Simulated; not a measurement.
# AgHg2Ca, a composed functional: a self-consistent calculation at fixed positions

Program: an electronic-structure code (development build), plane waves with its own PAW datasets. The cell is a known structure type with other elements put in, at an estimated volume. It was generated, and needn't be a real material.

## Input

Lengths are in Å, energies in eV and positions fractional. Keys for the starting density, mixing and convergence are left out.

```yaml
crystal:
  lattice:
    - [4.351995, 0.0, 0.0]
    - [0.0, 4.351995, 0.0]
    - [0.0, 0.0, 4.257615]
  atoms:
    - { symbol: Ag, position: [0.0, 0.0, 0.0] }
    - { symbol: Hg, position: [0.0, 0.5, 0.5] }
    - { symbol: Hg, position: [0.5, 0.0, 0.5] }
    - { symbol: Ca, position: [0.5, 0.5, 0.0] }
kpoints:
  mp_grid: { grid: [4, 4, 4], shift: [0.5, 0.5, 0.0] }
magnetization:
  spin_polarized: false
scf:
  occupations: { method: fermi_dirac }
  lower_state_search: "off"
hamiltonian:
  pseudopotentials: { kind: paw }
  xc: { exchange: r2scan, correlation: pbesol }
basis:
  ecutwfc: 500
```

## Result

- Free energy: -37122.4186 eV per cell, -9280.6047 eV per atom (its zero depends on the PAW datasets)
- Energy extrapolated to zero smearing: -37122.3925 eV per cell
- Valence electrons: 69
- k-points at the start of the run: 9
- Spin: not polarised

Electrons near each atom are the smooth valence density's integral over a sphere (radii in Å: Ag 1.40, Hg 1.40, Ca 1.40). The spheres may overlap, only waves up to 11 Å⁻¹ are summed, and the values aren't ionic charges.

| Atom | Electrons |
|---|---|
| Ag 1 | 18.13 |
| Hg 2 | 18.73 |
| Hg 3 | 18.73 |
| Ca 4 | 8.57 |

Long-wave Fourier components of the smooth valence density, as its integral over the cell times exp(-iG·r), in electrons:

| h k l | d, Å | Re | Im |
|---|---|---|---|
| 0 1 0 | 4.352 | 8.27 | 0.00 |
| 1 0 0 | 4.352 | 8.27 | 0.00 |
| 0 0 1 | 4.258 | -8.79 | 0.00 |
| 1 1 0 | 3.077 | -6.99 | 0.00 |
| 1 -1 0 | 3.077 | -6.99 | 0.00 |
| 0 1 1 | 3.043 | 7.16 | 0.00 |
| 0 1 -1 | 3.043 | 7.16 | 0.00 |
| 1 0 1 | 3.043 | 7.16 | 0.00 |
| 1 0 -1 | 3.043 | 7.16 | 0.00 |
| 1 1 1 | 2.494 | 36.4 | 0.00 |
| 1 1 -1 | 2.494 | 36.4 | 0.00 |
| 1 -1 1 | 2.494 | 36.4 | 0.00 |
| 1 -1 -1 | 2.494 | 36.4 | 0.00 |
| 0 2 0 | 2.176 | 31.0 | 0.00 |

This state isn't known to be the ground state.
